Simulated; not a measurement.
# BaAlGeH, PBE with spin-orbit coupling: a self-consistent calculation at fixed positions

Program: an electronic-structure code (development build), plane waves with its own PAW datasets. The cell is strained, with displaced atoms. It was generated, and needn't be a real material.

## Input

Lengths are in Å, energies in eV and positions fractional. Keys for the starting density, mixing and convergence are left out.

```yaml
crystal:
  lattice:
    - [2.163778, 3.774701, 0.046893]
    - [-2.156953, 3.770761, 0.038006]
    - [0.01067, 0.058845, 5.289011]
  atoms:
    - { symbol: Ba, position: [0.994603, 0.003487, 0.002603] }
    - { symbol: Al, position: [0.670028, 0.666004, 0.528969] }
    - { symbol: Ge, position: [0.32863, 0.345156, 0.448037] }
    - { symbol: H, position: [0.658243, 0.665505, 0.876189] }
kpoints:
  mp_grid: { grid: [5, 5, 4], shift: [0.5, 0.0, 0.0] }
magnetization:
  noncollinear: true
  spin_orbit: true
scf:
  occupations: { method: cold, width: 0.0129 }
hamiltonian:
  pseudopotentials: { kind: paw_fr }
  xc: pbe
basis:
  ecutwfc: 420
```

## Result

- Free energy: -10804.8541 eV per cell, -2701.2135 eV per atom (its zero depends on the PAW datasets)
- Energy extrapolated to zero smearing: -10804.8541 eV per cell
- Valence electrons: 28
- k-points at the start of the run: 51
- Spin: spinor wavefunctions, with every site's spin moment under 0.01 μB

Electrons near each atom are the smooth valence density's integral over a sphere (radii in Å: Ba 1.40, Al 1.40, Ge 1.40, H 0.66). The spheres may overlap, only waves up to 11 Å⁻¹ are summed, and the values aren't ionic charges.

| Atom | Electrons |
|---|---|
| Ba 1 | 7.37 |
| Al 2 | 2.15 |
| Ge 3 | 13.02 |
| H 4 | 0.67 |

Long-wave Fourier components of the smooth valence density, as its integral over the cell times exp(-iG·r), in electrons:

| h k l | d, Å | Re | Im |
|---|---|---|---|
| 0 0 1 | 5.288 | -5.96 | -3.08 |
| 1 1 0 | 3.772 | -1.12 | 8.18 |
| 1 0 0 | 3.752 | -1.34 | -7.90 |
| 0 1 0 | 3.747 | -2.30 | -7.56 |
| 1 1 1 | 3.104 | 11.4 | -7.20 |
| 1 0 1 | 3.081 | 4.63 | 9.44 |
| 0 1 1 | 3.068 | 5.62 | 9.04 |
| 0 1 -1 | 3.046 | 11.9 | 6.22 |
| 1 0 -1 | 3.039 | 11.1 | 7.19 |
| 1 1 -1 | 3.039 | 4.42 | -9.34 |
| 0 0 2 | 2.644 | 9.87 | 5.95 |
| 1 1 2 | 2.188 | -4.99 | 3.01 |
| 1 0 2 | 2.176 | 2.23 | -7.94 |
| 2 1 0 | 2.175 | 9.61 | 0.01 |

This state isn't known to be the ground state.
